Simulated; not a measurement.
# O3LaHg, r2SCAN: a self-consistent calculation at fixed positions

Program: an electronic-structure code (development build), plane waves with its own PAW datasets. The cell is a known structure type with other elements put in, at an estimated volume. It was generated, and needn't be a real material.

## Input

Lengths are in Å, energies in eV and positions fractional. Keys for the starting density, mixing and convergence are left out.

```yaml
crystal:
  lattice:
    - [4.109399, 0.0, 0.0]
    - [0.0, 4.109399, 0.0]
    - [0.0, 0.0, 4.109399]
  atoms:
    - { symbol: O, position: [0.5, 0.5, 0.0] }
    - { symbol: O, position: [0.0, 0.5, 0.5] }
    - { symbol: O, position: [0.5, 0.0, 0.5] }
    - { symbol: La, position: [0.0, 0.0, 0.0] }
    - { symbol: Hg, position: [0.5, 0.5, 0.5] }
kpoints:
  mp_grid: { grid: [5, 5, 5], shift: [0.0, 0.0, 0.0] }
magnetization:
  spin_polarized: false
scf:
  occupations: { method: cold, width: 0.1206 }
  lower_state_search: "off"
hamiltonian:
  pseudopotentials: { kind: paw }
  xc: r2scan
basis:
  ecutwfc: 500
```

## Result

- Free energy: -21797.8082 eV per cell, -4359.5616 eV per atom (its zero depends on the PAW datasets)
- Energy extrapolated to zero smearing: -21797.8060 eV per cell
- Valence electrons: 49
- k-points at the start of the run: 10
- Spin: not polarised

Electrons near each atom are the smooth valence density's integral over a sphere (radii in Å: O 0.95, La 1.40, Hg 1.40). The spheres may overlap, only waves up to 11 Å⁻¹ are summed, and the values aren't ionic charges.

| Atom | Electrons |
|---|---|
| O 1 | 5.71 |
| O 2 | 5.71 |
| O 3 | 5.71 |
| La 4 | 7.94 |
| Hg 5 | 19.33 |

Long-wave Fourier components of the smooth valence density, as its integral over the cell times exp(-iG·r), in electrons:

| h k l | d, Å | Re | Im |
|---|---|---|---|
| 0 0 1 | 4.109 | -14.5 | 0.00 |
| 0 1 0 | 4.109 | -14.5 | 0.00 |
| 1 0 0 | 4.109 | -14.5 | 0.00 |
| 0 1 1 | 2.906 | 11.4 | 0.00 |
| 0 1 -1 | 2.906 | 11.4 | 0.00 |
| 1 0 1 | 2.906 | 11.4 | 0.00 |
| 1 0 -1 | 2.906 | 11.4 | 0.00 |
| 1 1 0 | 2.906 | 11.4 | 0.00 |
| 1 -1 0 | 2.906 | 11.4 | 0.00 |
| 1 1 1 | 2.373 | 3.72 | 0.00 |
| 1 1 -1 | 2.373 | 3.72 | 0.00 |
| 1 -1 1 | 2.373 | 3.72 | 0.00 |
| 1 -1 -1 | 2.373 | 3.72 | 0.00 |
| 0 0 2 | 2.055 | 19.1 | 0.00 |

This state isn't known to be the ground state.
